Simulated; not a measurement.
# S2O8Co2, a composed functional: a self-consistent calculation at fixed positions

Program: an electronic-structure code (development build), plane waves with its own PAW datasets. The cell matches entry 2310569 of the Crystallography Open Database, at 1.020 times its volume per atom. It carries a charge of +1 e.

## Input

Lengths are in Å, energies in eV and positions fractional. Keys for the starting density, mixing and convergence are left out.

```yaml
crystal:
  lattice:
    - [8.728193, 0.0, 0.0]
    - [0.0, 6.74497, 0.0]
    - [-0.533034, 0.0, 4.752083]
  atoms:
    - { symbol: S, position: [0.32, 0.25, 0.98] }
    - { symbol: S, position: [0.68, 0.75, 0.02] }
    - { symbol: O, position: [0.38, 0.25, 0.71] }
    - { symbol: O, position: [0.62, 0.75, 0.29] }
    - { symbol: Co, position: [0.0, 0.0, 0.0] }
    - { symbol: Co, position: [0.0, 0.5, 0.0] }
    - { symbol: O, position: [0.15, 0.25, 0.92] }
    - { symbol: O, position: [0.85, 0.75, 0.08] }
    - { symbol: O, position: [0.38, 0.07, 0.12] }
    - { symbol: O, position: [0.62, 0.57, 0.88] }
    - { symbol: O, position: [0.62, 0.93, 0.88] }
    - { symbol: O, position: [0.38, 0.43, 0.12] }
kpoints:
  mp_grid: { grid: [2, 3, 4], shift: [0.5, 0.0, 0.0] }
magnetization:
  spin_polarized: false
scf:
  occupations: { method: cold, width: 0.0336 }
  lower_state_search: "off"
hamiltonian:
  pseudopotentials: { kind: paw }
  xc: { exchange: r2scan, correlation: pbe }
total_charge: 1
basis:
  ecutwfc: 500
```

## Result

- Free energy: -16600.8949 eV per cell, -1383.4079 eV per atom (its zero depends on the PAW datasets)
- Energy extrapolated to zero smearing: -16600.8928 eV per cell
- Valence electrons: 93
- k-points at the start of the run: 8
- Spin: not polarised

Electrons near each atom are the smooth valence density's integral over a sphere (radii in Å: S 1.32, O 0.95, Co 1.39). The spheres may overlap, only waves up to 11 Å⁻¹ are summed, and the values aren't ionic charges.

| Atom | Electrons |
|---|---|
| S 1 | 10.50 |
| S 2 | 10.50 |
| O 3 | 5.85 |
| O 4 | 5.85 |
| Co 5 | 15.67 |
| Co 6 | 15.67 |
| O 7 | 5.96 |
| O 8 | 5.96 |
| O 9 | 5.84 |
| O 10 | 5.84 |
| O 11 | 5.84 |
| O 12 | 5.84 |

Long-wave Fourier components of the smooth valence density, as the integral over the cell of the density times exp(-iG·r), in electrons:

| h k l | d, Å | Re | Im |
|---|---|---|---|
| 1 0 0 | 8.674 | 8.53 | 0.00 |
| 1 1 0 | 5.324 | -30.4 | 0.00 |
| 1 -1 0 | 5.324 | 30.4 | 0.00 |
| 0 0 1 | 4.752 | 59.1 | 0.00 |
| 1 0 -1 | 4.378 | 19.8 | 0.00 |
| 2 0 0 | 4.337 | 22.6 | 0.00 |
| 1 0 1 | 3.985 | 23.5 | 0.00 |
| 0 1 1 | 3.885 | 9.58 | 0.00 |
| 0 1 -1 | 3.885 | -9.58 | 0.00 |
| 1 1 -1 | 3.672 | -14.6 | 0.00 |
| 1 -1 -1 | 3.672 | 14.6 | 0.00 |
| 2 1 0 | 3.648 | 12.9 | 0.00 |
| 2 -1 0 | 3.648 | -12.9 | 0.00 |
| 1 1 1 | 3.431 | -14.4 | 0.00 |

This state isn't known to be the ground state. Spin polarisation was switched off, and a magnetic state may lie much lower.
